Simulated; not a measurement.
# KGdS2, r2SCAN +U: a self-consistent calculation at fixed positions

Program: an electronic-structure code (development build), plane waves with its own PAW datasets. The cell is a slab in vacuum. It was generated, and needn't be a real material.

## Input

Lengths are in Å, energies in eV and positions fractional. Keys for the starting density, mixing and convergence are left out.

```yaml
crystal:
  lattice:
    - [7.712966, 0.0, 0.0]
    - [-1.166455, 3.994853, 0.0]
    - [0.0, 0.0, 14.09185]
  atoms:
    - { symbol: K, position: [0.033274, 0.337141, 0.145572] }
    - { symbol: Gd, position: [0.410937, 0.476491, 0.04323] }
    - { symbol: S, position: [0.692177, 0.693188, 0.231002] }
    - { symbol: S, position: [0.194079, 0.930737, 0.105574] }
kpoints:
  mp_grid: { grid: [3, 5, 1], shift: [0.0, 0.5, 0.0] }
magnetization:
  spin_polarized: true
scf:
  occupations: { method: fermi_dirac }
hamiltonian:
  pseudopotentials: { kind: paw }
  xc: r2scan
  hubbard:
    projectors: all-electron-ortho-atomic
    sites: [{ species: Gd, l: f, u_eff: 5.47 }]
basis:
  ecutwfc: 500
```

## Result

- Free energy: -12700.3146 eV per cell, -3175.0786 eV per atom (its zero depends on the PAW datasets)
- Energy extrapolated to zero smearing: -12700.2711 eV per cell
- Valence electrons: 39
- k-points at the start of the run: 8
- Spin: collinear
- Total spin moment of the cell: about 7.0 μB

Electrons near each atom are the smooth valence density's integral over a sphere (radii in Å: K 1.40, Gd 1.40, S 1.32). The spheres may overlap, only waves up to 11 Å⁻¹ are summed, and the values aren't ionic charges. The spin moments are the program's own, from other spheres that don't overlap.

| Atom | Electrons | Spin moment, μB |
|---|---|---|
| K 1 | 8.07 | 0.00 |
| Gd 2 | 15.55 | 7.15 |
| S 3 | 4.94 | -0.79 |
| S 4 | 5.48 | -0.08 |

Eigenvalues of the Hubbard occupation matrices (spin up; spin down):

- Gd 2 4f: 1.00 1.00 1.00 1.00 1.00 1.00 1.00; 0.00 0.00 0.00 0.00 0.00 0.00 0.01

Long-wave Fourier components of the smooth valence density, as its integral over the cell times exp(-iG·r), in electrons:

| h k l | d, Å | Re | Im |
|---|---|---|---|
| 0 0 1 | 14.092 | 27.1 | -21.0 |
| 1 0 0 | 7.404 | -5.85 | -10.0 |
| 0 0 2 | 7.046 | 7.48 | -22.1 |
| 1 0 1 | 6.554 | -8.34 | -13.7 |
| 1 0 -1 | 6.554 | -5.13 | -10.5 |
| 1 0 2 | 5.104 | -18.5 | -13.1 |
| 1 0 -2 | 5.104 | -1.33 | -9.78 |
| 0 0 3 | 4.697 | -0.32 | -12.7 |
| 1 -1 0 | 4.018 | 13.1 | 6.80 |
| 0 1 0 | 3.995 | -13.3 | -1.81 |
| 1 0 3 | 3.966 | -25.0 | -0.45 |
| 1 0 -3 | 3.966 | -0.87 | -6.16 |
| 1 -1 1 | 3.864 | 13.4 | 0.10 |
| 1 -1 -1 | 3.864 | 6.30 | 10.1 |

This state isn't known to be the ground state.
